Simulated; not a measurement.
# TeLi2Cl6, PBE: a self-consistent calculation at fixed positions

Program: an electronic-structure code (development build), plane waves with its own PAW datasets. The cell is a known structure type with other elements put in, then strained and with its atoms displaced. It was generated, and needn't be a real material.

## Input

Lengths are in Å, energies in eV and positions fractional. Keys for the starting density, mixing and convergence are left out.

```yaml
crystal:
  lattice:
    - [0.016664, 6.497996, -0.010029]
    - [6.473861, 0.016664, -0.013567]
    - [3.254856, 3.264422, -4.596926]
  atoms:
    - { symbol: Te, position: [0.984575, 0.007227, 0.991597] }
    - { symbol: Li, position: [0.253482, 0.750755, 0.501078] }
    - { symbol: Li, position: [0.7564, 0.270846, 0.473952] }
    - { symbol: Cl, position: [0.225944, 0.247635, 0.503074] }
    - { symbol: Cl, position: [0.732281, 0.730081, 0.499565] }
    - { symbol: Cl, position: [0.283541, 0.271657, 0.993906] }
    - { symbol: Cl, position: [0.232801, 0.71787, 0.022043] }
    - { symbol: Cl, position: [0.737476, 0.743855, 0.018697] }
    - { symbol: Cl, position: [0.753937, 0.246286, 0.007264] }
kpoints:
  mp_grid: { grid: [4, 4, 4], shift: [0.0, 0.5, 0.0] }
magnetization:
  spin_polarized: false
scf:
  occupations: { method: gaussian, width: 0.1606 }
  lower_state_search: "off"
hamiltonian:
  pseudopotentials: { kind: paw }
  xc: pbe
basis:
  ecutwfc: 420
```

## Result

- Free energy: -13871.1242 eV per cell, -1541.2360 eV per atom (its zero depends on the PAW datasets)
- Energy extrapolated to zero smearing: -13871.1242 eV per cell
- Valence electrons: 64
- k-points at the start of the run: 32
- Spin: not polarised

Electrons near each atom are the smooth valence density's integral over a sphere (radii in Å: Te 1.40, Li 1.40, Cl 1.28). The spheres may overlap, only waves up to 11 Å⁻¹ are summed, and the values aren't ionic charges.

| Atom | Electrons |
|---|---|
| Te 1 | 14.67 |
| Li 2 | 2.13 |
| Li 3 | 2.14 |
| Cl 4 | 6.38 |
| Cl 5 | 6.34 |
| Cl 6 | 6.24 |
| Cl 7 | 6.29 |
| Cl 8 | 6.37 |
| Cl 9 | 6.44 |

Long-wave Fourier components of the smooth valence density, as its integral over the cell times exp(-iG·r), in electrons:

| h k l | d, Å | Re | Im |
|---|---|---|---|
| 1 0 1 | 5.309 | 12.5 | 1.68 |
| 0 1 1 | 5.299 | 13.0 | 0.09 |
| 1 0 0 | 5.294 | 12.3 | 1.21 |
| 0 1 0 | 5.278 | 9.99 | -0.62 |
| 1 1 1 | 4.598 | 18.4 | 5.64 |
| 0 0 1 | 4.585 | 18.4 | -1.00 |
| 1 -1 0 | 4.574 | 18.3 | 2.75 |
| 1 1 2 | 3.255 | 5.70 | 1.58 |
| 2 0 1 | 3.249 | 5.29 | 5.78 |
| 1 -1 -1 | 3.240 | 5.48 | 0.15 |
| 1 1 0 | 3.238 | 5.67 | 0.57 |
| 1 -1 1 | 3.237 | 5.38 | 2.75 |
| 0 2 1 | 3.237 | 5.60 | 0.41 |
| 2 1 2 | 2.777 | 10.5 | 1.93 |

This state isn't known to be the ground state.
